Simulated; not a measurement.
# TiHg2F6, LDA with on-site exact exchange: a self-consistent calculation at fixed positions

Program: an electronic-structure code (development build), plane waves with its own PAW datasets. The cell is a known structure type with other elements put in, at an estimated volume. It was generated, and needn't be a real material.

## Input

Lengths are in Å, energies in eV and positions fractional. Keys for the starting density, mixing and convergence are left out.

```yaml
crystal:
  lattice:
    - [5.73040517, 0.0, 0.0]
    - [-2.86520309, 4.96267997, 0.0]
    - [0.0, 0.0, 4.61531432]
  atoms:
    - { symbol: Ti, position: [0.0, 0.0, 0.0] }
    - { symbol: Hg, position: [0.6667, 0.3333, 0.3072] }
    - { symbol: Hg, position: [0.3333, 0.6667, 0.6928] }
    - { symbol: F, position: [0.144, 0.856, 0.2083] }
    - { symbol: F, position: [0.144, 0.288, 0.2083] }
    - { symbol: F, position: [0.712, 0.856, 0.2083] }
    - { symbol: F, position: [0.856, 0.144, 0.7917] }
    - { symbol: F, position: [0.288, 0.144, 0.7917] }
    - { symbol: F, position: [0.856, 0.712, 0.7917] }
kpoints:
  mp_grid: { grid: [4, 4, 4], shift: [0.0, 0.0, 0.5] }
magnetization:
  spin_polarized: true
scf:
  occupations: { method: fermi_dirac }
hamiltonian:
  pseudopotentials: { kind: paw }
  xc: lda
  hubbard:
    projectors: all-electron-ortho-atomic
    sites: [{ species: Ti, l: d, exx: { coeff: 0.13 } }]
basis:
  ecutwfc: 420
```

## Result

- Free energy: -34256.9788 eV per cell, -3806.3310 eV per atom (its zero depends on the PAW datasets)
- Energy extrapolated to zero smearing: -34256.9079 eV per cell
- Valence electrons: 94
- k-points at the start of the run: 20
- Spin: collinear, with every site's spin moment under 0.01 μB

Electrons near each atom are the smooth valence density's integral over a sphere (radii in Å: Ti 1.40, Hg 1.40, F 0.96). The spheres may overlap, only waves up to 11 Å⁻¹ are summed, and the values aren't ionic charges.

| Atom | Electrons |
|---|---|
| Ti 1 | 15.14 |
| Hg 2 | 18.22 |
| Hg 3 | 18.22 |
| F 4 | 6.76 |
| F 5 | 6.76 |
| F 6 | 6.76 |
| F 7 | 6.76 |
| F 8 | 6.76 |
| F 9 | 6.76 |

Eigenvalues of the Hubbard occupation matrices (spin up; spin down):

- Ti 1 3d: 0.19 0.19 0.19 0.28 0.28; 0.19 0.19 0.19 0.28 0.28

Long-wave Fourier components of the smooth valence density, as its integral over the cell times exp(-iG·r), in electrons:

| h k l | d, Å | Re | Im |
|---|---|---|---|
| 0 1 0 | 4.963 | 5.90 | 0.00 |
| 1 0 0 | 4.963 | 5.90 | 0.00 |
| 1 -1 0 | 4.963 | 5.89 | 0.00 |
| 0 0 1 | 4.615 | 7.75 | 0.00 |
| 0 1 1 | 3.380 | 0.17 | 0.00 |
| 0 1 -1 | 3.380 | 30.8 | 0.00 |
| 1 0 1 | 3.380 | 30.8 | 0.00 |
| 1 0 -1 | 3.380 | 0.17 | 0.00 |
| 1 -1 1 | 3.380 | 0.18 | 0.00 |
| 1 -1 -1 | 3.380 | 30.8 | 0.00 |
| 1 1 0 | 2.865 | 22.2 | 0.00 |
| 1 -2 0 | 2.865 | 22.2 | 0.00 |
| 2 -1 0 | 2.865 | 22.2 | 0.00 |
| 0 2 0 | 2.481 | -17.6 | 0.00 |

This state isn't known to be the ground state.
